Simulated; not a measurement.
# NaCd4As3, r2SCAN: a self-consistent calculation at fixed positions

Program: an electronic-structure code (development build), plane waves with its own PAW datasets. The cell is strained, with displaced atoms. It was generated, and needn't be a real material.

## Input

Lengths are in Å, energies in eV and positions fractional. Keys for the starting density, mixing and convergence are left out.

```yaml
crystal:
  lattice:
    - [2.265501, 3.923218, -0.067471]
    - [-2.280419, 3.93183, -0.068065]
    - [0.00647, -2.815569, 10.953339]
  atoms:
    - { symbol: Na, position: [0.494578, 0.519262, 0.515963] }
    - { symbol: Cd, position: [0.112234, 0.07585, 0.307054] }
    - { symbol: Cd, position: [0.921932, 0.924318, 0.715681] }
    - { symbol: Cd, position: [0.309443, 0.29948, 0.902656] }
    - { symbol: Cd, position: [0.725419, 0.73157, 0.099811] }
    - { symbol: As, position: [0.247665, 0.196765, 0.654839] }
    - { symbol: As, position: [0.744732, 0.786684, 0.332011] }
    - { symbol: As, position: [0.981982, 0.976756, 0.999141] }
kpoints:
  mp_grid: { grid: [5, 5, 2], shift: [0.0, 0.5, 0.5] }
magnetization:
  spin_polarized: false
scf:
  occupations: { method: fermi_dirac }
  lower_state_search: "off"
hamiltonian:
  pseudopotentials: { kind: paw }
  xc: r2scan
basis:
  ecutwfc: 500
```

## Result

- Free energy: -49157.1584 eV per cell, -6144.6448 eV per atom (its zero depends on the PAW datasets)
- Energy extrapolated to zero smearing: -49157.1566 eV per cell
- Valence electrons: 134
- k-points at the start of the run: 25
- Spin: not polarised

Electrons near each atom are the smooth valence density's integral over a sphere (radii in Å: Na 1.40, Cd 1.40, As 1.40). The spheres may overlap, only waves up to 11 Å⁻¹ are summed, and the values aren't ionic charges.

| Atom | Electrons |
|---|---|
| Na 1 | 8.24 |
| Cd 2 | 18.77 |
| Cd 3 | 18.73 |
| Cd 4 | 18.70 |
| Cd 5 | 18.76 |
| As 6 | 14.12 |
| As 7 | 14.19 |
| As 8 | 14.12 |

Long-wave Fourier components of the smooth valence density, as its integral over the cell times exp(-iG·r), in electrons:

| h k l | d, Å | Re | Im |
|---|---|---|---|
| 0 0 1 | 10.903 | 11.0 | 0.85 |
| 0 0 2 | 5.452 | -8.35 | 1.57 |
| 1 1 -1 | 3.914 | 18.8 | 5.14 |
| 0 1 0 | 3.904 | 32.0 | 3.58 |
| 1 0 0 | 3.892 | 21.6 | -0.77 |
| 0 1 -1 | 3.847 | -20.6 | 3.69 |
| 1 0 -1 | 3.834 | -15.2 | 4.65 |
| 1 1 0 | 3.787 | -16.0 | 4.69 |
| 0 0 3 | 3.634 | 40.6 | 0.45 |
| 1 1 -2 | 3.589 | 11.1 | 1.76 |
| 0 1 1 | 3.525 | 23.9 | 1.76 |
| 1 0 1 | 3.516 | 24.7 | 4.96 |
| 0 1 -2 | 3.402 | -37.3 | -1.30 |
| 1 0 -2 | 3.394 | -33.9 | 0.03 |

This state isn't known to be the ground state.
